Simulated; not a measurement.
# Ag3Dy3Pt3, PBE: a self-consistent calculation at fixed positions

Program: an electronic-structure code (development build), plane waves with its own PAW datasets. The cell is a known structure type with other elements put in, then strained and with its atoms displaced. It was generated, and needn't be a real material.

## Input

Lengths are in Å, energies in eV and positions fractional. Keys for the starting density, mixing and convergence are left out.

```yaml
crystal:
  lattice:
    - [3.6771, 6.193582, -0.016613]
    - [-3.679913, 6.195206, -0.02108]
    - [0.002269, -0.011053, 3.743316]
  atoms:
    - { symbol: Ag, position: [0.239157, 0.768542, 0.006874] }
    - { symbol: Ag, position: [0.749706, 0.001112, 0.97118] }
    - { symbol: Ag, position: [0.004156, 0.246877, 0.032595] }
    - { symbol: Dy, position: [0.570232, 0.414746, 0.487906] }
    - { symbol: Dy, position: [0.397166, 0.034584, 0.493967] }
    - { symbol: Dy, position: [0.011466, 0.593542, 0.496898] }
    - { symbol: Pt, position: [0.342634, 0.335438, 0.027362] }
    - { symbol: Pt, position: [0.651725, 0.672024, 0.988029] }
    - { symbol: Pt, position: [0.998194, 0.001676, 0.531431] }
kpoints:
  mp_grid: { grid: [3, 3, 5], shift: [0.5, 0.5, 0.5] }
magnetization:
  spin_polarized: false
scf:
  occupations: { method: fermi_dirac }
  lower_state_search: "off"
hamiltonian:
  pseudopotentials: { kind: paw }
  xc: pbe
basis:
  ecutwfc: 420
```

## Result

- Free energy: -92150.6663 eV per cell, -10238.9629 eV per atom (its zero depends on the PAW datasets)
- Energy extrapolated to zero smearing: -92149.4956 eV per cell
- Valence electrons: 171
- k-points at the start of the run: 23
- Spin: not polarised

Electrons near each atom are the smooth valence density's integral over a sphere (radii in Å: Ag 1.40, Dy 1.40, Pt 1.40). The spheres may overlap, only waves up to 11 Å⁻¹ are summed, and the values aren't ionic charges.

| Atom | Electrons |
|---|---|
| Ag 1 | 18.37 |
| Ag 2 | 18.36 |
| Ag 3 | 18.30 |
| Dy 4 | 18.07 |
| Dy 5 | 18.05 |
| Dy 6 | 17.98 |
| Pt 7 | 17.27 |
| Pt 8 | 17.05 |
| Pt 9 | 17.31 |

Long-wave Fourier components of the smooth valence density, as its integral over the cell times exp(-iG·r), in electrons:

| h k l | d, Å | Re | Im |
|---|---|---|---|
| 0 1 0 | 6.327 | 7.16 | -3.05 |
| 1 0 0 | 6.324 | 3.78 | -4.89 |
| 1 1 0 | 6.194 | 6.55 | 4.36 |
| 0 0 1 | 3.743 | 12.3 | -1.62 |
| 1 -1 0 | 3.679 | 10.9 | -2.64 |
| 1 2 0 | 3.602 | 5.22 | 2.29 |
| 2 1 0 | 3.600 | 6.02 | -0.99 |
| 0 1 -1 | 3.227 | 6.69 | -2.92 |
| 1 0 -1 | 3.224 | 4.14 | 1.37 |
| 1 0 1 | 3.219 | -6.54 | 3.73 |
| 0 1 1 | 3.216 | -3.45 | 8.60 |
| 1 1 -1 | 3.212 | 3.52 | -6.41 |
| 1 1 1 | 3.195 | -1.43 | -2.65 |
| 0 2 0 | 3.163 | 10.2 | -3.49 |

This state isn't known to be the ground state.
